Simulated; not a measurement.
# Y2Ba2Fe3RhO10, r2SCAN: a self-consistent calculation at fixed positions

Program: an electronic-structure code (development build), plane waves with its own PAW datasets. The cell is a crystal's, with a point defect. It was generated, and needn't be a real material.

## Input

Lengths are in Å, energies in eV and positions fractional. Keys for the starting density, mixing and convergence are left out.

```yaml
crystal:
  lattice:
    - [4.044181, -0.001014, -0.000915]
    - [-0.00202, 8.082597, 0.001505]
    - [-0.00176, 0.001454, 7.807721]
  atoms:
    - { symbol: "Y", position: [0.954274, 0.995812, 0.520919] }
    - { symbol: "Y", position: [0.960444, 0.518487, 0.47892] }
    - { symbol: Ba, position: [0.930272, 0.019824, 0.996861] }
    - { symbol: Ba, position: [0.972578, 0.467739, 0.985549] }
    - { symbol: Fe, position: [0.461032, 0.247609, 0.252385], spin: 4.0 }
    - { symbol: Rh, position: [0.494305, 0.759301, 0.283224], spin: 1.0 }
    - { symbol: Fe, position: [0.518303, 0.251555, 0.728194], spin: 4.0 }
    - { symbol: Fe, position: [0.490004, 0.754696, 0.742978], spin: -4.0 }
    - { symbol: O, position: [0.428422, 0.269086, 0.01549] }
    - { symbol: O, position: [0.447753, 0.757964, 0.990201] }
    - { symbol: O, position: [0.479005, 0.990139, 0.344514] }
    - { symbol: O, position: [0.546129, 0.502223, 0.310587] }
    - { symbol: O, position: [0.51772, 0.040375, 0.702556] }
    - { symbol: O, position: [0.482471, 0.495968, 0.674849] }
    - { symbol: O, position: [0.011039, 0.238528, 0.305863] }
    - { symbol: O, position: [0.055641, 0.761836, 0.319317] }
    - { symbol: O, position: [0.999224, 0.258909, 0.683706] }
    - { symbol: O, position: [0.052086, 0.724382, 0.716288] }
kpoints:
  mp_grid: { grid: [5, 3, 3], shift: [0.0, 0.5, 0.0] }
magnetization:
  spin_polarized: true
scf:
  occupations: { method: fermi_dirac }
hamiltonian:
  pseudopotentials: { kind: paw }
  xc: r2scan
total_charge: 1
basis:
  ecutwfc: 500
```

## Result

- Free energy: -45231.5146 eV per cell, -2512.8619 eV per atom (its zero depends on the PAW datasets)
- Energy extrapolated to zero smearing: -45231.4521 eV per cell
- Valence electrons: 166
- k-points at the start of the run: 23
- Spin: collinear
- Total spin moment of the cell: about 5.8 μB

Electrons near each atom are the smooth valence density's integral over a sphere (radii in Å: Y 1.40, Ba 1.40, Fe 1.40, Rh 1.40, O 0.95). The spheres may overlap, only waves up to 11 Å⁻¹ are summed, and the values aren't ionic charges. The spin moments are the program's own, from other spheres that don't overlap.

| Atom | Electrons | Spin moment, μB |
|---|---|---|
| Y 1 | 8.71 | 0.01 |
| Y 2 | 8.79 | 0.00 |
| Ba 3 | 7.32 | 0.00 |
| Ba 4 | 7.36 | 0.00 |
| Fe 5 | 15.69 | 3.60 |
| Rh 6 | 16.65 | 0.58 |
| Fe 7 | 16.09 | 3.27 |
| Fe 8 | 15.65 | -3.42 |
| O 9 | 5.72 | 0.27 |
| O 10 | 5.58 | -0.14 |
| O 11 | 5.71 | 0.14 |
| O 12 | 5.70 | 0.14 |
| O 13 | 5.78 | 0.09 |
| O 14 | 5.64 | -0.01 |
| O 15 | 5.67 | 0.24 |
| O 16 | 5.77 | 0.12 |
| O 17 | 5.67 | 0.18 |
| O 18 | 5.68 | -0.19 |

Long-wave Fourier components of the smooth valence density, as its integral over the cell times exp(-iG·r), in electrons:

| h k l | d, Å | Re | Im |
|---|---|---|---|
| 0 1 0 | 8.083 | 0.47 | -1.85 |
| 0 0 1 | 7.808 | -14.7 | 0.98 |
| 0 1 1 | 5.617 | 0.16 | -4.14 |
| 0 1 -1 | 5.614 | -1.34 | -3.75 |
| 1 0 0 | 4.044 | -37.5 | -3.03 |
| 0 2 0 | 4.041 | -38.2 | 0.59 |
| 0 0 2 | 3.904 | -44.1 | 4.30 |
| 1 -1 0 | 3.617 | -3.84 | 1.32 |
| 1 1 0 | 3.616 | 0.89 | -0.19 |
| 1 0 -1 | 3.592 | -2.35 | -2.97 |
| 1 0 1 | 3.590 | -9.95 | -3.63 |
| 0 2 1 | 3.590 | -6.79 | 3.53 |
| 0 2 -1 | 3.588 | -13.4 | 3.48 |
| 0 1 2 | 3.516 | -11.8 | 1.16 |

This state isn't known to be the ground state.
